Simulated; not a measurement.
# Yb4Pt8Si4, r2SCAN: a self-consistent calculation at fixed positions

Program: an electronic-structure code (development build), plane waves with its own PAW datasets. The cell is disordered. It was generated, and needn't be a real material.

## Input

Lengths are in Å, energies in eV and positions fractional. Keys for the starting density, mixing and convergence are left out.

```yaml
crystal:
  lattice:
    - [5.688023, -0.755996, 0.162247]
    - [0.262607, 6.577385, -0.078453]
    - [0.496377, 0.059633, 7.353694]
  atoms:
    - { symbol: Yb, position: [0.689374, 0.656819, 0.558012] }
    - { symbol: Yb, position: [0.018774, 0.715772, 0.072942] }
    - { symbol: Yb, position: [0.141403, 0.164908, 0.954567] }
    - { symbol: Yb, position: [0.886898, 0.326389, 0.307477] }
    - { symbol: Pt, position: [0.274638, 0.599487, 0.377829] }
    - { symbol: Pt, position: [0.425569, 0.987744, 0.531539] }
    - { symbol: Pt, position: [0.131646, 0.7272, 0.689951] }
    - { symbol: Pt, position: [0.632186, 0.074586, 0.806768] }
    - { symbol: Pt, position: [0.549685, 0.744763, 0.977994] }
    - { symbol: Pt, position: [0.320715, 0.351225, 0.626236] }
    - { symbol: Pt, position: [0.996764, 0.064505, 0.593055] }
    - { symbol: Pt, position: [0.799102, 0.431522, 0.851168] }
    - { symbol: Si, position: [0.368876, 0.917038, 0.225683] }
    - { symbol: Si, position: [0.752444, 0.933603, 0.295853] }
    - { symbol: Si, position: [0.557857, 0.249472, 0.08064] }
    - { symbol: Si, position: [0.317747, 0.226801, 0.328678] }
kpoints:
  mp_grid: { grid: [3, 3, 3], shift: [0.0, 0.5, 0.5] }
magnetization:
  spin_polarized: false
scf:
  occupations: { method: fermi_dirac }
  lower_state_search: standard
hamiltonian:
  pseudopotentials: { kind: paw }
  xc: r2scan
basis:
  ecutwfc: 500
```

## Result

- Free energy: -158075.9469 eV per cell, -9879.7467 eV per atom (its zero depends on the PAW datasets)
- Energy extrapolated to zero smearing: -158075.6877 eV per cell
- Valence electrons: 256
- k-points at the start of the run: 14
- Spin: not polarised

Electrons near each atom are the smooth valence density's integral over a sphere (radii in Å: Yb 1.40, Pt 1.40, Si 1.40). The spheres may overlap, only waves up to 11 Å⁻¹ are summed, and the values aren't ionic charges.

| Atom | Electrons |
|---|---|
| Yb 1 | 22.31 |
| Yb 2 | 22.32 |
| Yb 3 | 22.23 |
| Yb 4 | 22.38 |
| Pt 5 | 17.36 |
| Pt 6 | 17.66 |
| Pt 7 | 17.25 |
| Pt 8 | 17.44 |
| Pt 9 | 17.10 |
| Pt 10 | 17.35 |
| Pt 11 | 17.33 |
| Pt 12 | 17.26 |
| Si 13 | 4.34 |
| Si 14 | 3.68 |
| Si 15 | 4.02 |
| Si 16 | 4.34 |

Long-wave Fourier components of the smooth valence density, as its integral over the cell times exp(-iG·r), in electrons:

| h k l | d, Å | Re | Im |
|---|---|---|---|
| 0 0 1 | 7.338 | -14.0 | 31.7 |
| 0 1 0 | 6.555 | -4.57 | 7.51 |
| 1 0 0 | 5.690 | 19.4 | -2.72 |
| 0 1 1 | 4.907 | 7.95 | 16.4 |
| 0 1 -1 | 4.870 | 2.70 | -17.2 |
| 1 0 1 | 4.717 | 14.8 | -6.63 |
| 1 -1 0 | 4.509 | -8.49 | 1.37 |
| 1 0 -1 | 4.305 | 21.0 | 21.3 |
| 1 1 0 | 4.112 | -10.5 | -24.1 |
| 1 -1 1 | 3.966 | 7.06 | 7.16 |
| 1 -1 -1 | 3.728 | -15.9 | -32.2 |
| 1 1 1 | 3.704 | -10.1 | -10.1 |
| 0 0 2 | 3.669 | 29.6 | -5.69 |
| 1 1 -1 | 3.481 | -2.23 | 5.36 |

This state isn't known to be the ground state.
